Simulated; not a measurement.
# La2S4KRb, LDA with spin-orbit coupling: a self-consistent calculation at fixed positions

Program: an electronic-structure code (development build), plane waves with its own PAW datasets. The cell is a crystal's, with a point defect. It was generated, and needn't be a real material.

## Input

Lengths are in Å, energies in eV and positions fractional. Keys for the starting density, mixing and convergence are left out.

```yaml
crystal:
  lattice:
    - [6.347681, 3.600521, -0.015153]
    - [-2.119962, 3.607568, 0.003813]
    - [-2.1348, 1.20179, 7.484923]
  atoms:
    - { symbol: La, position: [0.252914, 0.246388, 0.499583] }
    - { symbol: La, position: [0.753011, 0.746072, 0.507143] }
    - { symbol: S, position: [0.114458, 0.65776, 0.694485] }
    - { symbol: S, position: [0.624067, 0.140013, 0.710696] }
    - { symbol: S, position: [0.383848, 0.854099, 0.300185] }
    - { symbol: S, position: [0.876485, 0.356709, 0.295896] }
    - { symbol: K, position: [0.99671, 0.997664, 0.99163] }
    - { symbol: Rb, position: [0.499939, 0.500318, 0.004044] }
kpoints:
  mp_grid: { grid: [3, 5, 3], shift: [0.5, 0.0, 0.5] }
magnetization:
  noncollinear: true
  spin_orbit: true
scf:
  occupations: { method: fermi_dirac }
hamiltonian:
  pseudopotentials: { kind: paw_fr }
  xc: lda
total_charge: 2
basis:
  ecutwfc: 420
```

## Result

- Free energy: -20333.8829 eV per cell, -2541.7354 eV per atom (its zero depends on the PAW datasets)
- Energy extrapolated to zero smearing: -20333.7040 eV per cell
- Valence electrons: 62
- k-points at the start of the run: 23
- Spin: spinor wavefunctions, with every site's spin moment under 0.01 μB

Electrons near each atom are the smooth valence density's integral over a sphere (radii in Å: La 1.40, S 1.32, K 1.40, Rb 1.40). The spheres may overlap, only waves up to 11 Å⁻¹ are summed, and the values aren't ionic charges.

| Atom | Electrons |
|---|---|
| La 1 | 8.12 |
| La 2 | 8.13 |
| S 3 | 5.19 |
| S 4 | 5.16 |
| S 5 | 5.16 |
| S 6 | 5.13 |
| K 7 | 7.79 |
| Rb 8 | 7.43 |

Long-wave Fourier components of the smooth valence density, as its integral over the cell times exp(-iG·r), in electrons:

| h k l | d, Å | Re | Im |
|---|---|---|---|
| 0 0 1 | 7.480 | -8.65 | 0.60 |
| 1 0 0 | 7.197 | 0.30 | 0.58 |
| 1 0 -1 | 5.674 | 0.59 | -0.33 |
| 1 0 1 | 4.807 | -0.24 | 1.14 |
| 0 1 1 | 4.031 | 0.27 | 0.56 |
| 0 1 0 | 4.027 | 0.92 | 0.42 |
| 0 0 2 | 3.740 | 10.5 | -0.05 |
| 1 -1 -1 | 3.608 | 2.41 | 0.14 |
| 2 0 0 | 3.599 | 1.58 | 0.63 |
| 1 0 -2 | 3.568 | 0.67 | -0.63 |
| 1 1 0 | 3.560 | 2.09 | 0.15 |
| 2 0 -1 | 3.474 | 7.86 | -0.17 |
| 1 -1 0 | 3.470 | 7.71 | -0.57 |
| 1 1 1 | 3.432 | 7.68 | 0.38 |

This state isn't known to be the ground state.
